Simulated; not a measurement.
# Ba2BiYN6, PBE: a self-consistent calculation at fixed positions

Program: an electronic-structure code (development build), plane waves with its own PAW datasets. The cell is a known structure type with other elements put in, at an estimated volume. It was generated, and needn't be a real material.

## Input

Lengths are in Å, energies in eV and positions fractional. Keys for the starting density, mixing and convergence are left out.

```yaml
crystal:
  lattice:
    - [0.0, 4.273091, 4.273091]
    - [4.273091, 0.0, 4.273091]
    - [4.273091, 4.273091, 0.0]
  atoms:
    - { symbol: Ba, position: [0.25, 0.25, 0.25] }
    - { symbol: Ba, position: [0.75, 0.75, 0.75] }
    - { symbol: Bi, position: [0.0, 0.0, 0.0] }
    - { symbol: "Y", position: [0.5, 0.5, 0.5] }
    - { symbol: "N", position: [0.754, 0.246, 0.246] }
    - { symbol: "N", position: [0.246, 0.754, 0.246] }
    - { symbol: "N", position: [0.246, 0.754, 0.754] }
    - { symbol: "N", position: [0.754, 0.246, 0.754] }
    - { symbol: "N", position: [0.246, 0.246, 0.754] }
    - { symbol: "N", position: [0.754, 0.754, 0.246] }
kpoints:
  mp_grid: { grid: [4, 4, 4], shift: [0.0, 0.0, 0.0] }
magnetization:
  spin_polarized: false
scf:
  occupations: { method: fermi_dirac }
  lower_state_search: "off"
hamiltonian:
  pseudopotentials: { kind: paw }
  xc: pbe
basis:
  ecutwfc: 420
```

## Result

- Free energy: -30442.5413 eV per cell, -3044.2541 eV per atom (its zero depends on the PAW datasets)
- Energy extrapolated to zero smearing: -30442.3764 eV per cell
- Valence electrons: 76
- k-points at the start of the run: 8
- Spin: not polarised

Electrons near each atom are the smooth valence density's integral over a sphere (radii in Å: Ba 1.40, Bi 1.40, Y 1.40, N 1.02). The spheres may overlap, only waves up to 11 Å⁻¹ are summed, and the values aren't ionic charges.

| Atom | Electrons |
|---|---|
| Ba 1 | 7.41 |
| Ba 2 | 7.41 |
| Bi 3 | 13.48 |
| Y 4 | 9.60 |
| N 5 | 4.70 |
| N 6 | 4.70 |
| N 7 | 4.70 |
| N 8 | 4.70 |
| N 9 | 4.70 |
| N 10 | 4.70 |

Long-wave Fourier components of the smooth valence density, as its integral over the cell times exp(-iG·r), in electrons:

| h k l | d, Å | Re | Im |
|---|---|---|---|
| 0 1 0 | 4.934 | 3.90 | 0.00 |
| 1 0 0 | 4.934 | 3.90 | 0.00 |
| 1 1 1 | 4.934 | 3.90 | 0.00 |
| 0 0 1 | 4.934 | 3.90 | 0.00 |
| 0 1 1 | 4.273 | 14.9 | 0.00 |
| 1 0 1 | 4.273 | 14.9 | 0.00 |
| 1 1 0 | 4.273 | 14.9 | 0.00 |
| 1 -1 0 | 3.022 | 13.3 | 0.00 |
| 0 1 -1 | 3.022 | 13.3 | 0.00 |
| 1 0 -1 | 3.022 | 13.3 | 0.00 |
| 1 1 2 | 3.022 | 13.3 | 0.00 |
| 1 2 1 | 3.022 | 13.3 | 0.00 |
| 2 1 1 | 3.022 | 13.3 | 0.00 |
| 0 2 1 | 2.577 | 2.03 | 0.00 |

This state isn't known to be the ground state.
